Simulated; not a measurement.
# PdAuSrSi2, PBE: a self-consistent calculation at fixed positions

Program: an electronic-structure code (development build), plane waves with its own PAW datasets. The cell is a crystal's, with a point defect. It was generated, and needn't be a real material.

## Input

Lengths are in Å, energies in eV and positions fractional. Keys for the starting density, mixing and convergence are left out.

```yaml
crystal:
  lattice:
    - [-0.003143, 4.411321, 0.064117]
    - [4.490725, -0.003143, 0.0317]
    - [2.207013, 2.129701, -4.995386]
  atoms:
    - { symbol: Pd, position: [0.819156, 0.280581, 0.505328] }
    - { symbol: Au, position: [0.248317, 0.691036, 0.542055] }
    - { symbol: Sr, position: [0.967798, 0.024215, 0.998319] }
    - { symbol: Si, position: [0.343938, 0.312507, 0.296585] }
    - { symbol: Si, position: [0.623914, 0.573464, 0.743052] }
kpoints:
  mp_grid: { grid: [5, 5, 4], shift: [0.5, 0.5, 0.0] }
magnetization:
  spin_polarized: false
scf:
  occupations: { method: fermi_dirac, width: 0.0464 }
  lower_state_search: "off"
hamiltonian:
  pseudopotentials: { kind: paw }
  xc: pbe
basis:
  ecutwfc: 420
```

## Result

- Free energy: -24939.8388 eV per cell, -4987.9678 eV per atom (its zero depends on the PAW datasets)
- Energy extrapolated to zero smearing: -24939.8310 eV per cell
- Valence electrons: 55
- k-points at the start of the run: 51
- Spin: not polarised

Electrons near each atom are the smooth valence density's integral over a sphere (radii in Å: Pd 1.40, Au 1.40, Sr 1.40, Si 1.40). The spheres may overlap, only waves up to 11 Å⁻¹ are summed, and the values aren't ionic charges.

| Atom | Electrons |
|---|---|
| Pd 1 | 17.65 |
| Au 2 | 18.12 |
| Sr 3 | 8.09 |
| Si 4 | 3.56 |
| Si 5 | 3.70 |

Long-wave Fourier components of the smooth valence density, as its integral over the cell times exp(-iG·r), in electrons:

| h k l | d, Å | Re | Im |
|---|---|---|---|
| 0 0 1 | 5.041 | -24.1 | 4.84 |
| 0 1 0 | 4.124 | -4.37 | -2.32 |
| 1 0 0 | 4.085 | 9.69 | -0.65 |
| 0 1 1 | 4.080 | 8.48 | -2.09 |
| 1 0 1 | 3.998 | 0.75 | 2.76 |
| 1 -1 0 | 3.149 | -16.3 | 8.30 |
| 1 1 1 | 3.144 | -14.5 | 7.19 |
| 1 0 -1 | 2.712 | -1.84 | 1.46 |
| 0 1 -1 | 2.709 | 13.0 | 1.94 |
| 1 1 0 | 2.705 | 22.3 | -2.28 |
| 1 -1 -1 | 2.684 | 24.2 | -1.83 |
| 0 1 2 | 2.672 | 4.07 | -0.24 |
| 1 -1 1 | 2.658 | 22.0 | -7.51 |
| 1 0 2 | 2.636 | 4.78 | 0.90 |

This state isn't known to be the ground state.
